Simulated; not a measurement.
# ReO4H4, a composed functional: a self-consistent calculation at fixed positions

Program: an electronic-structure code (development build), plane waves with its own PAW datasets. The system is an isolated atom, molecule or cluster in a periodic box.

## Input

Lengths are in Å, energies in eV and positions fractional. Keys for the starting density, mixing and convergence are left out.

```yaml
crystal:
  lattice:
    - [15.057924, 0.0, 0.0]
    - [0.0, 14.128101, 0.0]
    - [0.0, 0.0, 15.124048]
  atoms:
    - { symbol: Re, position: [0.474303852, 0.454968456, 0.516242195], spin: 2 }
    - { symbol: O, position: [0.39092925, 0.387861869, 0.585909485] }
    - { symbol: H, position: [0.363911513, 0.42045133, 0.637679567] }
    - { symbol: O, position: [0.451637887, 0.424549515, 0.372640779] }
    - { symbol: H, position: [0.394082921, 0.452234537, 0.362320433] }
    - { symbol: O, position: [0.611290797, 0.40962839, 0.541385436] }
    - { symbol: H, position: [0.636088487, 0.4231466, 0.606447382] }
    - { symbol: O, position: [0.475912661, 0.59175255, 0.536483273] }
    - { symbol: H, position: [0.429795487, 0.612138131, 0.581211025] }
kpoints:
  mp_grid: { grid: [1, 1, 1], shift: [0.0, 0.0, 0.0] }
magnetization:
  spin_polarized: true
scf:
  occupations: { method: fermi_dirac }
hamiltonian:
  pseudopotentials: { kind: paw }
  xc: { exchange: rpbe, correlation: pbe }
total_charge: 1
basis:
  ecutwfc: 420
```

## Result

- Free energy: -13210.8513 eV per cell, -1467.8724 eV per atom (its zero depends on the PAW datasets)
- Energy extrapolated to zero smearing: -13210.8191 eV per cell
- Valence electrons: 42
- k-points at the start of the run: 1
- Spin: collinear
- Total spin moment of the cell: about 1.8 μB

Electrons near each atom are the smooth valence density's integral over a sphere (radii in Å: Re 1.40, O 0.95, H 0.66). The spheres may overlap, only waves up to 11 Å⁻¹ are summed, and the values aren't ionic charges. The spin moments are the program's own, from other spheres that don't overlap.

| Atom | Electrons | Spin moment, μB |
|---|---|---|
| Re 1 | 13.38 | 0.82 |
| O 2 | 5.78 | 0.03 |
| H 3 | 0.95 | 0.01 |
| O 4 | 5.64 | 0.00 |
| H 5 | 1.06 | 0.00 |
| O 6 | 5.56 | 0.01 |
| H 7 | 0.80 | 0.00 |
| O 8 | 5.72 | 0.05 |
| H 9 | 0.92 | 0.01 |

Long-wave Fourier components of the smooth valence density, as its integral over the cell times exp(-iG·r), in electrons:

| h k l | d, Å | Re | Im |
|---|---|---|---|
| 0 0 1 | 15.124 | -37.4 | 3.84 |
| 1 0 0 | 15.058 | -37.2 | -5.60 |
| 0 1 0 | 14.128 | -36.1 | -11.0 |
| 1 0 1 | 10.671 | 33.1 | 1.62 |
| 1 0 -1 | 10.671 | 33.2 | 6.92 |
| 0 1 1 | 10.324 | 32.7 | 6.35 |
| 0 1 -1 | 10.324 | 31.6 | 12.0 |
| 1 1 0 | 10.303 | 30.9 | 13.5 |
| 1 -1 0 | 10.303 | 33.4 | -4.12 |
| 1 1 1 | 8.515 | -27.7 | -8.87 |
| 1 1 -1 | 8.515 | -28.4 | -12.8 |
| 1 -1 1 | 8.515 | -29.2 | 5.56 |
| 1 -1 -1 | 8.515 | -29.6 | 1.85 |
| 0 0 2 | 7.562 | 25.9 | -8.62 |

This state isn't known to be the ground state.
